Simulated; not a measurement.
# BrCdN3S6, r2SCAN: a self-consistent calculation at fixed positions

Program: an electronic-structure code (development build), plane waves with its own PAW datasets. The cell is a known structure type with other elements put in, at an estimated volume. It was generated, and needn't be a real material.

## Input

Lengths are in Å, energies in eV and positions fractional. Keys for the starting density, mixing and convergence are left out.

```yaml
crystal:
  lattice:
    - [6.018978, 0.0, 0.0]
    - [0.0, 6.018978, 0.0]
    - [0.0, 0.0, 6.018978]
  atoms:
    - { symbol: Br, position: [0.0, 0.0, 0.0] }
    - { symbol: Cd, position: [0.5, 0.5, 0.5] }
    - { symbol: "N", position: [0.0, 0.5, 0.5] }
    - { symbol: "N", position: [0.5, 0.0, 0.5] }
    - { symbol: "N", position: [0.5, 0.5, 0.0] }
    - { symbol: S, position: [0.0, 0.24, 0.5] }
    - { symbol: S, position: [0.0, 0.76, 0.5] }
    - { symbol: S, position: [0.5, 0.0, 0.24] }
    - { symbol: S, position: [0.5, 0.0, 0.76] }
    - { symbol: S, position: [0.24, 0.5, 0.0] }
    - { symbol: S, position: [0.76, 0.5, 0.0] }
kpoints:
  mp_grid: { grid: [3, 3, 3], shift: [0.5, 0.5, 0.5] }
magnetization:
  spin_polarized: false
scf:
  occupations: { method: fermi_dirac }
  lower_state_search: "off"
hamiltonian:
  pseudopotentials: { kind: paw }
  xc: r2scan
basis:
  ecutwfc: 500
```

## Result

- Free energy: -17641.9800 eV per cell, -1603.8164 eV per atom (its zero depends on the PAW datasets)
- Energy extrapolated to zero smearing: -17641.8084 eV per cell
- Valence electrons: 78
- k-points at the start of the run: 4
- Spin: not polarised

Electrons near each atom are the smooth valence density's integral over a sphere (radii in Å: Br 1.40, Cd 1.40, N 1.02, S 1.32). The spheres may overlap, only waves up to 11 Å⁻¹ are summed, and the values aren't ionic charges.

| Atom | Electrons |
|---|---|
| Br 1 | 5.97 |
| Cd 2 | 18.57 |
| N 3 | 5.28 |
| N 4 | 5.28 |
| N 5 | 5.28 |
| S 6 | 5.74 |
| S 7 | 5.74 |
| S 8 | 5.74 |
| S 9 | 5.74 |
| S 10 | 5.74 |
| S 11 | 5.74 |

Long-wave Fourier components of the smooth valence density, as its integral over the cell times exp(-iG·r), in electrons:

| h k l | d, Å | Re | Im |
|---|---|---|---|
| 0 0 1 | 6.019 | -16.0 | 0.00 |
| 0 1 0 | 6.019 | -16.0 | 0.00 |
| 1 0 0 | 6.019 | -16.0 | 0.00 |
| 0 1 1 | 4.256 | 9.01 | 0.00 |
| 0 1 -1 | 4.256 | 9.01 | 0.00 |
| 1 0 1 | 4.256 | 9.01 | 0.00 |
| 1 0 -1 | 4.256 | 9.01 | 0.00 |
| 1 1 0 | 4.256 | 9.01 | 0.00 |
| 1 -1 0 | 4.256 | 9.01 | 0.00 |
| 1 1 1 | 3.475 | -1.18 | 0.00 |
| 1 1 -1 | 3.475 | -1.18 | 0.00 |
| 1 -1 1 | 3.475 | -1.18 | 0.00 |
| 1 -1 -1 | 3.475 | -1.18 | 0.00 |
| 0 0 2 | 3.010 | 30.8 | 0.00 |

This state isn't known to be the ground state.
